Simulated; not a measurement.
# SrO4, PBEsol: a self-consistent calculation at fixed positions

Program: an electronic-structure code (development build), plane waves with its own PAW datasets. The cell is a known structure type with other elements put in, then strained and with its atoms displaced. It was generated, and needn't be a real material.

## Input

Lengths are in Å, energies in eV and positions fractional. Keys for the starting density, mixing and convergence are left out.

```yaml
crystal:
  lattice:
    - [-0.099003, 3.796043, 0.069045]
    - [3.812938, -0.099003, 0.071262]
    - [1.771002, 1.765229, -4.668474]
  atoms:
    - { symbol: Sr, position: [0.993015, 0.016779, 0.026288] }
    - { symbol: O, position: [0.7342, 0.254567, 0.47045] }
    - { symbol: O, position: [0.26648, 0.758159, 0.509405] }
    - { symbol: O, position: [0.380276, 0.390787, 0.219763] }
    - { symbol: O, position: [0.607159, 0.606191, 0.774034] }
kpoints:
  mp_grid: { grid: [5, 5, 4], shift: [0.5, 0.5, 0.5] }
magnetization:
  spin_polarized: false
scf:
  occupations: { method: fermi_dirac }
  lower_state_search: "off"
hamiltonian:
  pseudopotentials: { kind: paw }
  xc: pbesol
basis:
  ecutwfc: 420
```

## Result

- Free energy: -5724.0386 eV per cell, -1144.8077 eV per atom (its zero depends on the PAW datasets)
- Energy extrapolated to zero smearing: -5723.9232 eV per cell
- Valence electrons: 34
- k-points at the start of the run: 50
- Spin: not polarised

Electrons near each atom are the smooth valence density's integral over a sphere (radii in Å: Sr 1.40, O 0.95). The spheres may overlap, only waves up to 11 Å⁻¹ are summed, and the values aren't ionic charges.

| Atom | Electrons |
|---|---|
| Sr 1 | 7.93 |
| O 2 | 5.18 |
| O 3 | 5.17 |
| O 4 | 5.23 |
| O 5 | 5.20 |

Long-wave Fourier components of the smooth valence density, as its integral over the cell times exp(-iG·r), in electrons:

| h k l | d, Å | Re | Im |
|---|---|---|---|
| 0 0 1 | 4.734 | -1.97 | -1.76 |
| 0 1 0 | 3.580 | -1.80 | -0.67 |
| 1 0 0 | 3.565 | -2.65 | -0.03 |
| 0 1 1 | 3.486 | -3.11 | -1.70 |
| 1 0 1 | 3.474 | 0.15 | -0.98 |
| 1 -1 0 | 2.760 | 4.17 | 0.56 |
| 1 1 1 | 2.618 | 3.88 | -0.50 |
| 0 1 -1 | 2.477 | 7.91 | 0.08 |
| 1 0 -1 | 2.471 | 7.07 | 0.80 |
| 0 1 2 | 2.385 | 8.50 | -1.07 |
| 1 -1 1 | 2.385 | 11.8 | 0.72 |
| 1 -1 -1 | 2.384 | 11.2 | 0.86 |
| 1 0 2 | 2.382 | 4.29 | -0.97 |
| 0 0 2 | 2.367 | 3.09 | -0.47 |

This state isn't known to be the ground state.
